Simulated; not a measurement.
# H4P2Li2, Hartree-Fock: a self-consistent calculation at fixed positions

Program: an electronic-structure code (development build), plane waves with its own PAW datasets. The cell is a known structure type with other elements put in, at an estimated volume. It was generated, and needn't be a real material.

## Input

Lengths are in Å, energies in eV and positions fractional. Keys for the starting density, mixing and convergence are left out.

```yaml
crystal:
  lattice:
    - [0.0, 4.477541, 0.0]
    - [4.477541, 0.0, 0.0]
    - [2.238771, 2.238771, -3.483184]
  atoms:
    - { symbol: H, position: [0.375, 0.2949, 0.75] }
    - { symbol: H, position: [0.7051, 0.125, 0.25] }
    - { symbol: H, position: [0.875, 0.9551, 0.75] }
    - { symbol: H, position: [0.0449, 0.625, 0.25] }
    - { symbol: P, position: [0.0, 0.0, 0.0] }
    - { symbol: P, position: [0.75, 0.25, 0.5] }
    - { symbol: Li, position: [0.5, 0.5, 0.0] }
    - { symbol: Li, position: [0.25, 0.75, 0.5] }
kpoints:
  mp_grid: { grid: [3, 3, 3], shift: [0, 0, 0] }
magnetization:
  spin_polarized: false
scf:
  occupations: { method: gaussian, width: 0.0125 }
hamiltonian:
  pseudopotentials: { kind: paw }
  xc: hf
basis:
  ecutwfc: 420
```

## Result

The hybrid ran on the mesh above. Its free energy and density were then corrected to a 5×5×5 mesh, by adding the change that a PBE run showed between the two meshes.

- Free energy: -1944.6078 eV per cell, -243.0760 eV per atom (its zero depends on the PAW datasets)
- Valence electrons: 20
- k-points at the start of the run: 6
- Spin: not polarised

Electrons near each atom are the smooth valence density's integral over a sphere (radii in Å: H 0.66, P 1.39, Li 1.40). The spheres may overlap, only waves up to 11 Å⁻¹ are summed, and the values aren't ionic charges.

| Atom | Electrons |
|---|---|
| H 1 | 0.72 |
| H 2 | 0.72 |
| H 3 | 0.72 |
| H 4 | 0.72 |
| P 5 | 5.12 |
| P 6 | 5.12 |
| Li 7 | 2.68 |
| Li 8 | 2.68 |

Long-wave Fourier components of the smooth valence density, as its integral over the cell times exp(-iG·r), in electrons:

| h k l | d, Å | Re | Im |
|---|---|---|---|
| 0 1 1 | 3.767 | 1.16 | 1.16 |
| 1 0 1 | 3.767 | 1.16 | -1.16 |
| 0 1 0 | 3.767 | 1.16 | -1.16 |
| 1 0 0 | 3.767 | 1.16 | 1.16 |
| 1 1 2 | 2.343 | 4.84 | -1.85 |
| 1 -1 1 | 2.343 | 4.84 | 1.85 |
| 1 -1 -1 | 2.343 | 4.84 | -1.85 |
| 1 1 0 | 2.343 | 4.84 | 1.85 |
| 0 2 1 | 2.239 | 3.08 | 0.00 |
| 2 0 1 | 2.239 | 3.08 | 0.00 |
| 0 1 2 | 2.061 | -1.38 | 1.38 |
| 1 0 2 | 2.061 | -1.38 | -1.38 |
| 0 1 -1 | 2.061 | -1.38 | -1.38 |
| 1 0 -1 | 2.061 | -1.38 | 1.38 |

This state isn't known to be the ground state.
